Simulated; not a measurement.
# Sr2TiO4, r2SCAN +U: a self-consistent calculation at fixed positions

Program: an electronic-structure code (development build), plane waves with its own PAW datasets. The cell matches entry 1517788 of the Crystallography Open Database, at 1.005 times its volume per atom.

## Input

Lengths are in Å, energies in eV and positions fractional. Keys for the starting density, mixing and convergence are left out.

```yaml
crystal:
  lattice:
    - [-1.94547608, 1.94547608, 6.31127666]
    - [1.94547608, -1.94547608, 6.31127666]
    - [1.94547608, 1.94547608, -6.31127666]
  atoms:
    - { symbol: Sr, position: [0.355, 0.355, 0.0] }
    - { symbol: Sr, position: [0.645, 0.645, 0.0] }
    - { symbol: Ti, position: [0.0, 0.0, 0.0] }
    - { symbol: O, position: [0.5, 0.0, 0.5] }
    - { symbol: O, position: [0.0, 0.5, 0.5] }
    - { symbol: O, position: [0.152, 0.152, 0.0] }
    - { symbol: O, position: [0.848, 0.848, 0.0] }
kpoints:
  mp_grid: { grid: [5, 5, 6], shift: [0.0, 0.0, 0.5] }
magnetization:
  spin_polarized: true
scf:
  occupations: { method: fermi_dirac }
hamiltonian:
  pseudopotentials: { kind: paw }
  xc: r2scan
  hubbard:
    projectors: all-electron-ortho-atomic
    sites: [{ species: Ti, l: d, u_eff: 3.98 }]
basis:
  ecutwfc: 500
```

## Result

- Free energy: -11898.4773 eV per cell, -1699.7825 eV per atom (its zero depends on the PAW datasets)
- Energy extrapolated to zero smearing: -11898.4773 eV per cell
- Valence electrons: 56
- k-points at the start of the run: 45
- Spin: collinear, with every site's spin moment under 0.01 μB

Electrons near each atom are the smooth valence density's integral over a sphere (radii in Å: Sr 1.40, Ti 1.40, O 0.95). The spheres may overlap, only waves up to 11 Å⁻¹ are summed, and the values aren't ionic charges.

| Atom | Electrons |
|---|---|
| Sr 1 | 8.07 |
| Sr 2 | 8.07 |
| Ti 3 | 12.13 |
| O 4 | 5.83 |
| O 5 | 5.83 |
| O 6 | 5.72 |
| O 7 | 5.72 |

Eigenvalues of the Hubbard occupation matrices (spin up; spin down):

- Ti 3 3d: 0.15 0.17 0.17 0.28 0.31; 0.15 0.17 0.17 0.28 0.31

Long-wave Fourier components of the smooth valence density, as its integral over the cell times exp(-iG·r), in electrons:

| h k l | d, Å | Re | Im |
|---|---|---|---|
| 1 1 -1 | 6.311 | 14.0 | 0.00 |
| 0 1 0 | 3.718 | 7.01 | 0.00 |
| 0 1 -1 | 3.718 | 7.01 | 0.00 |
| 1 0 0 | 3.718 | 7.01 | 0.00 |
| 1 0 -1 | 3.718 | 7.01 | 0.00 |
| 2 2 -2 | 3.156 | 0.67 | 0.00 |
| 1 2 -2 | 2.857 | 6.27 | 0.00 |
| 1 2 -1 | 2.857 | 6.27 | 0.00 |
| 2 1 -2 | 2.857 | 6.27 | 0.00 |
| 2 1 -1 | 2.857 | 6.27 | 0.00 |
| 0 0 1 | 2.751 | 15.0 | 0.00 |
| 1 -1 0 | 2.751 | 15.0 | 0.00 |
| 0 2 -1 | 2.522 | -6.51 | 0.00 |
| 1 1 0 | 2.522 | -6.51 | 0.00 |

This state isn't known to be the ground state.
